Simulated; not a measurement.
# Tm2Pt4, PBEsol +U with spin-orbit coupling: a self-consistent calculation at fixed positions

Program: an electronic-structure code (development build), plane waves with its own PAW datasets. The cell is a known structure type with other elements put in, at an estimated volume. It was generated, and needn't be a real material.

## Input

Lengths are in Å, energies in eV and positions fractional. Keys for the starting density, mixing and convergence are left out.

```yaml
crystal:
  lattice:
    - [0.0, 3.798414, 3.798414]
    - [3.798414, 0.0, 3.798414]
    - [3.798414, 3.798414, 0.0]
  atoms:
    - { symbol: Tm, position: [0.0, 0.0, 0.0], spin: 2, spin_axis: [0.98459, 0.10936, 0.13646] }
    - { symbol: Tm, position: [0.25, 0.25, 0.25], spin: 2, spin_axis: [0.98459, 0.10936, 0.13646] }
    - { symbol: Pt, position: [0.625, 0.625, 0.625] }
    - { symbol: Pt, position: [0.125, 0.625, 0.625] }
    - { symbol: Pt, position: [0.625, 0.625, 0.125] }
    - { symbol: Pt, position: [0.625, 0.125, 0.625] }
kpoints:
  mp_grid: { grid: [4, 4, 4], shift: [0.0, 0.0, 0.0] }
magnetization:
  noncollinear: true
  spin_orbit: true
scf:
  occupations: { method: fermi_dirac }
hamiltonian:
  pseudopotentials: { kind: paw_fr }
  xc: pbesol
  hubbard:
    projectors: all-electron-ortho-atomic
    sites: [{ species: Tm, l: f, u_eff: 5.23 }]
basis:
  ecutwfc: 420
```

## Result

- Free energy: -75296.7433 eV per cell, -12549.4572 eV per atom (its zero depends on the PAW datasets)
- Energy extrapolated to zero smearing: -75296.6334 eV per cell
- Valence electrons: 118
- k-points at the start of the run: 36
- Spin: spinor wavefunctions
- Total spin moment of the cell: about (2.2, 0.0, 0.0) μB

Electrons near each atom are the smooth valence density's integral over a sphere (radii in Å: Tm 1.40, Pt 1.40). The spheres may overlap, only waves up to 11 Å⁻¹ are summed, and the values aren't ionic charges. The spin moments are the program's own, under a smooth weight round each atom that overlaps its neighbours', so an atom can show some of a neighbour's spin and they needn't add up to the total.

| Atom | Electrons | Spin moment (x, y, z), μB |
|---|---|---|
| Tm 1 | 20.88 | 1.07, 0.01, 0.01 |
| Tm 2 | 20.88 | 1.07, 0.01, 0.01 |
| Pt 3 | 17.20 | 0.00, 0.00, 0.00 |
| Pt 4 | 17.20 | 0.00, 0.00, 0.00 |
| Pt 5 | 17.20 | 0.00, 0.00, 0.00 |
| Pt 6 | 17.20 | 0.00, 0.00, 0.00 |

Eigenvalues of the Hubbard occupation matrices (spin and orbital together):

- Tm 1 4f: 0.00 0.54 1.00 1.00 1.00 1.00 1.00 1.00 1.00 1.00 1.00 1.00 1.00 1.00
- Tm 2 4f: 0.00 0.54 1.00 1.00 1.00 1.00 1.00 1.00 1.00 1.00 1.00 1.00 1.00 1.00

Long-wave Fourier components of the smooth valence density, as its integral over the cell times exp(-iG·r), in electrons:

| h k l | d, Å | Re | Im |
|---|---|---|---|
| 0 0 1 | 4.386 | -1.16 | 1.16 |
| 0 1 0 | 4.386 | -1.16 | 1.16 |
| 1 0 0 | 4.386 | -1.16 | 1.16 |
| 1 1 1 | 4.386 | -1.16 | -1.16 |
| 1 1 2 | 2.686 | 29.3 | 0.00 |
| 1 2 1 | 2.686 | 29.3 | 0.00 |
| 1 -1 0 | 2.686 | 29.3 | 0.00 |
| 2 1 1 | 2.686 | 29.3 | 0.00 |
| 0 1 -1 | 2.686 | 29.3 | 0.00 |
| 1 0 -1 | 2.686 | 29.3 | 0.00 |
| 2 2 1 | 2.291 | 24.3 | -24.3 |
| 0 1 2 | 2.291 | 24.3 | 24.3 |
| 0 2 1 | 2.291 | 24.3 | 24.3 |
| 1 0 2 | 2.291 | 24.3 | 24.3 |

This state isn't known to be the ground state. An open f shell has many self-consistent states, and a run often ends in a higher one.
